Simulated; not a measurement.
# CaOs2P2O8, r2SCAN: a self-consistent calculation at fixed positions

Program: an electronic-structure code (development build), plane waves with its own PAW datasets. The cell is a known structure type with other elements put in, then strained and with its atoms displaced. It was generated, and needn't be a real material.

## Input

Lengths are in Å, energies in eV and positions fractional. Keys for the starting density, mixing and convergence are left out.

```yaml
crystal:
  lattice:
    - [4.972119, -0.003136, -0.002707]
    - [1.985261, 5.201832, -0.003268]
    - [0.400509, 2.004662, 6.476253]
  atoms:
    - { symbol: Ca, position: [0.478452, 0.965563, 0.532629] }
    - { symbol: Os, position: [0.174835, 0.782345, 0.1685] }
    - { symbol: Os, position: [0.770884, 0.262264, 0.830662] }
    - { symbol: P, position: [0.880611, 0.338031, 0.285164] }
    - { symbol: P, position: [0.139318, 0.660557, 0.712749] }
    - { symbol: O, position: [0.203471, 0.35031, 0.345629] }
    - { symbol: O, position: [0.810856, 0.660039, 0.652243] }
    - { symbol: O, position: [0.711285, 0.226227, 0.479485] }
    - { symbol: O, position: [0.232893, 0.804332, 0.483237] }
    - { symbol: O, position: [0.891044, 0.175119, 0.122511] }
    - { symbol: O, position: [0.129833, 0.820074, 0.88035] }
    - { symbol: O, position: [0.686747, 0.664447, 0.182155] }
    - { symbol: O, position: [0.336988, 0.348797, 0.837815] }
kpoints:
  mp_grid: { grid: [4, 4, 3], shift: [0.5, 0.5, 0.0] }
magnetization:
  spin_polarized: false
scf:
  occupations: { method: gaussian, width: 0.077 }
  lower_state_search: "off"
hamiltonian:
  pseudopotentials: { kind: paw }
  xc: r2scan
basis:
  ecutwfc: 500
```

## Result

- Free energy: -30675.7434 eV per cell, -2359.6726 eV per atom (its zero depends on the PAW datasets)
- Energy extrapolated to zero smearing: -30675.7294 eV per cell
- Valence electrons: 100
- k-points at the start of the run: 24
- Spin: not polarised

Electrons near each atom are the smooth valence density's integral over a sphere (radii in Å: Ca 1.40, Os 1.40, P 1.39, O 0.95). The spheres may overlap, only waves up to 11 Å⁻¹ are summed, and the values aren't ionic charges.

| Atom | Electrons |
|---|---|
| Ca 1 | 9.59 |
| Os 2 | 14.72 |
| Os 3 | 14.68 |
| P 4 | 7.67 |
| P 5 | 7.57 |
| O 6 | 5.75 |
| O 7 | 5.83 |
| O 8 | 5.84 |
| O 9 | 5.92 |
| O 10 | 5.93 |
| O 11 | 5.90 |
| O 12 | 5.69 |
| O 13 | 5.78 |

Long-wave Fourier components of the smooth valence density, as its integral over the cell times exp(-iG·r), in electrons:

| h k l | d, Å | Re | Im |
|---|---|---|---|
| 0 0 1 | 6.477 | -0.73 | -0.06 |
| 0 1 0 | 4.971 | 1.05 | 1.72 |
| 0 1 1 | 4.665 | 5.73 | -3.63 |
| 1 0 0 | 4.640 | 9.38 | -0.41 |
| 1 1 0 | 4.221 | 21.6 | -0.22 |
| 1 1 1 | 3.919 | 9.86 | 0.90 |
| 1 0 -1 | 3.870 | 20.8 | 5.91 |
| 1 0 1 | 3.681 | 0.85 | -4.10 |
| 0 1 -1 | 3.478 | -12.4 | 0.07 |
| 1 1 -1 | 3.248 | 21.2 | 2.39 |
| 0 0 2 | 3.239 | -6.43 | 0.34 |
| 0 1 2 | 3.176 | 36.6 | -4.69 |
| 1 -1 0 | 2.915 | -20.8 | -7.05 |
| 1 -1 -1 | 2.890 | 0.42 | 1.94 |

This state isn't known to be the ground state.
